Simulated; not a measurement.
# W2Ba4Cu2O12, PBE +U: a self-consistent calculation at fixed positions

Program: an electronic-structure code (development build), plane waves with its own PAW datasets. The cell is a known structure type with other elements put in, at an estimated volume. It was generated, and needn't be a real material.

## Input

Lengths are in Å, energies in eV and positions fractional. Keys for the starting density, mixing and convergence are left out.

```yaml
crystal:
  lattice:
    - [4.08223654, 4.08223654, 8.16447308]
    - [-4.08223654, 4.08223654, 0.0]
    - [4.08223654, 4.08223654, 0.0]
  atoms:
    - { symbol: W, position: [0.0, 0.0, 0.0], spin: 1.0 }
    - { symbol: W, position: [0.5, 0.5, 0.0], spin: 1.0 }
    - { symbol: Ba, position: [0.25, 0.0, 0.25] }
    - { symbol: Ba, position: [0.75, 0.5, 0.25] }
    - { symbol: Ba, position: [0.25, 0.5, 0.75] }
    - { symbol: Ba, position: [0.75, 0.0, 0.75] }
    - { symbol: Cu, position: [0.0, 0.5, 0.5], spin: 1.0 }
    - { symbol: Cu, position: [0.5, 0.0, 0.5], spin: 1.0 }
    - { symbol: O, position: [0.0, 0.776, 0.224] }
    - { symbol: O, position: [0.5, 0.276, 0.224] }
    - { symbol: O, position: [0.0, 0.224, 0.224] }
    - { symbol: O, position: [0.5, 0.724, 0.224] }
    - { symbol: O, position: [0.0, 0.224, 0.776] }
    - { symbol: O, position: [0.5, 0.724, 0.776] }
    - { symbol: O, position: [0.0, 0.776, 0.776] }
    - { symbol: O, position: [0.5, 0.276, 0.776] }
    - { symbol: O, position: [0.224, 0.0, 0.776] }
    - { symbol: O, position: [0.724, 0.5, 0.776] }
    - { symbol: O, position: [0.276, 0.5, 0.224] }
    - { symbol: O, position: [0.776, 0.0, 0.224] }
kpoints:
  mp_grid: { grid: [3, 3, 4], shift: [0.0, 0.5, 0.5] }
magnetization:
  spin_polarized: true
scf:
  occupations: { method: fermi_dirac }
hamiltonian:
  pseudopotentials: { kind: paw }
  xc: pbe
  hubbard:
    projectors: all-electron-ortho-atomic
    sites:
      - { species: Cu, l: d, u: 7.33, j: 0.85 }
      - { species: W, l: d, u: 4.1, j: 0.53 }
basis:
  ecutwfc: 420
```

## Result

- Free energy: -64628.6906 eV per cell, -3231.4345 eV per atom (its zero depends on the PAW datasets)
- Energy extrapolated to zero smearing: -64628.6277 eV per cell
- Valence electrons: 178
- k-points at the start of the run: 12
- Spin: collinear
- Total spin moment of the cell: about 1.9 μB

Electrons near each atom are the smooth valence density's integral over a sphere (radii in Å: W 1.40, Ba 1.40, Cu 1.40, O 0.95). The spheres may overlap, only waves up to 11 Å⁻¹ are summed, and the values aren't ionic charges. The spin moments are the program's own, from other spheres that don't overlap.

| Atom | Electrons | Spin moment, μB |
|---|---|---|
| W 1 | 14.61 | 0.01 |
| W 2 | 14.61 | 0.01 |
| Ba 3 | 7.38 | 0.00 |
| Ba 4 | 7.38 | 0.00 |
| Ba 5 | 7.38 | 0.00 |
| Ba 6 | 7.38 | 0.00 |
| Cu 7 | 18.19 | 0.57 |
| Cu 8 | 18.19 | 0.57 |
| O 9 | 5.79 | 0.04 |
| O 10 | 5.79 | 0.04 |
| O 11 | 5.79 | 0.04 |
| O 12 | 5.79 | 0.04 |
| O 13 | 5.79 | 0.04 |
| O 14 | 5.79 | 0.04 |
| O 15 | 5.79 | 0.04 |
| O 16 | 5.79 | 0.04 |
| O 17 | 5.78 | 0.09 |
| O 18 | 5.78 | 0.09 |
| O 19 | 5.78 | 0.09 |
| O 20 | 5.78 | 0.09 |

Long-wave Fourier components of the smooth valence density, as its integral over the cell times exp(-iG·r), in electrons:

| h k l | d, Å | Re | Im |
|---|---|---|---|
| 2 0 1 | 4.714 | -2.41 | 0.00 |
| 0 0 1 | 4.714 | -2.41 | 0.00 |
| 1 1 0 | 4.714 | -2.41 | 0.00 |
| 1 -1 0 | 4.714 | -2.41 | 0.00 |
| 1 1 1 | 4.082 | 51.4 | 0.00 |
| 1 -1 1 | 4.082 | 51.4 | 0.00 |
| 2 0 0 | 4.082 | 51.6 | 0.00 |
| 0 2 0 | 2.887 | 38.9 | 0.00 |
| 1 1 -1 | 2.887 | 39.0 | 0.00 |
| 1 -1 -1 | 2.887 | 39.0 | 0.00 |
| 2 0 2 | 2.887 | 38.9 | 0.00 |
| 3 1 1 | 2.887 | 39.0 | 0.00 |
| 3 -1 1 | 2.887 | 39.0 | 0.00 |
| 3 1 2 | 2.462 | -17.3 | 0.00 |

This state isn't known to be the ground state.
